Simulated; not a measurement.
# N2SbTh2, r2SCAN: a self-consistent calculation at fixed positions

Program: an electronic-structure code (development build), plane waves with its own PAW datasets. The cell is disordered. It was generated, and needn't be a real material.

## Input

Lengths are in Å, energies in eV and positions fractional. Keys for the starting density, mixing and convergence are left out.

```yaml
crystal:
  lattice:
    - [4.425629, 0.488329, -0.14447]
    - [-0.700887, 5.26813, 0.838155]
    - [0.583978, -0.964325, 5.014754]
  atoms:
    - { symbol: "N", position: [0.808932, 0.280175, 0.365649] }
    - { symbol: "N", position: [0.404316, 0.868996, 0.974983] }
    - { symbol: Sb, position: [0.915608, 0.956216, 0.948865] }
    - { symbol: Th, position: [0.547034, 0.819786, 0.463039] }
    - { symbol: Th, position: [0.42796, 0.368823, 0.945493] }
kpoints:
  mp_grid: { grid: [4, 4, 4], shift: [0.5, 0.5, 0.0] }
magnetization:
  spin_polarized: false
scf:
  occupations: { method: fermi_dirac, width: 0.1029 }
  lower_state_search: "off"
hamiltonian:
  pseudopotentials: { kind: paw }
  xc: r2scan
basis:
  ecutwfc: 500
```

## Result

- Free energy: -33757.3600 eV per cell, -6751.4720 eV per atom (its zero depends on the PAW datasets)
- Energy extrapolated to zero smearing: -33757.3131 eV per cell
- Valence electrons: 49
- k-points at the start of the run: 32
- Spin: not polarised

Electrons near each atom are the smooth valence density's integral over a sphere (radii in Å: N 1.02, Sb 1.40, Th 1.40). The spheres may overlap, only waves up to 11 Å⁻¹ are summed, and the values aren't ionic charges.

| Atom | Electrons |
|---|---|
| N 1 | 4.43 |
| N 2 | 4.80 |
| Sb 3 | 13.31 |
| Th 4 | 8.48 |
| Th 5 | 8.45 |

Long-wave Fourier components of the smooth valence density, as its integral over the cell times exp(-iG·r), in electrons:

| h k l | d, Å | Re | Im |
|---|---|---|---|
| 0 1 0 | 5.373 | 12.2 | 3.60 |
| 0 0 1 | 5.125 | 12.7 | 2.00 |
| 1 0 0 | 4.445 | -4.58 | 6.67 |
| 0 1 -1 | 3.795 | 8.76 | -2.89 |
| 0 1 1 | 3.628 | 5.12 | 2.29 |
| 1 -1 0 | 3.467 | 6.01 | 7.11 |
| 1 0 1 | 3.462 | 6.90 | -2.38 |
| 1 1 0 | 3.385 | 7.60 | 2.27 |
| 1 0 -1 | 3.263 | 1.92 | -3.74 |
| 1 -1 1 | 2.978 | 11.8 | 3.54 |
| 1 1 1 | 2.847 | 2.05 | 9.82 |
| 1 1 -1 | 2.803 | 10.5 | 8.42 |
| 1 -1 -1 | 2.776 | 9.11 | -7.38 |
| 0 2 0 | 2.686 | 1.49 | 13.6 |

This state isn't known to be the ground state.
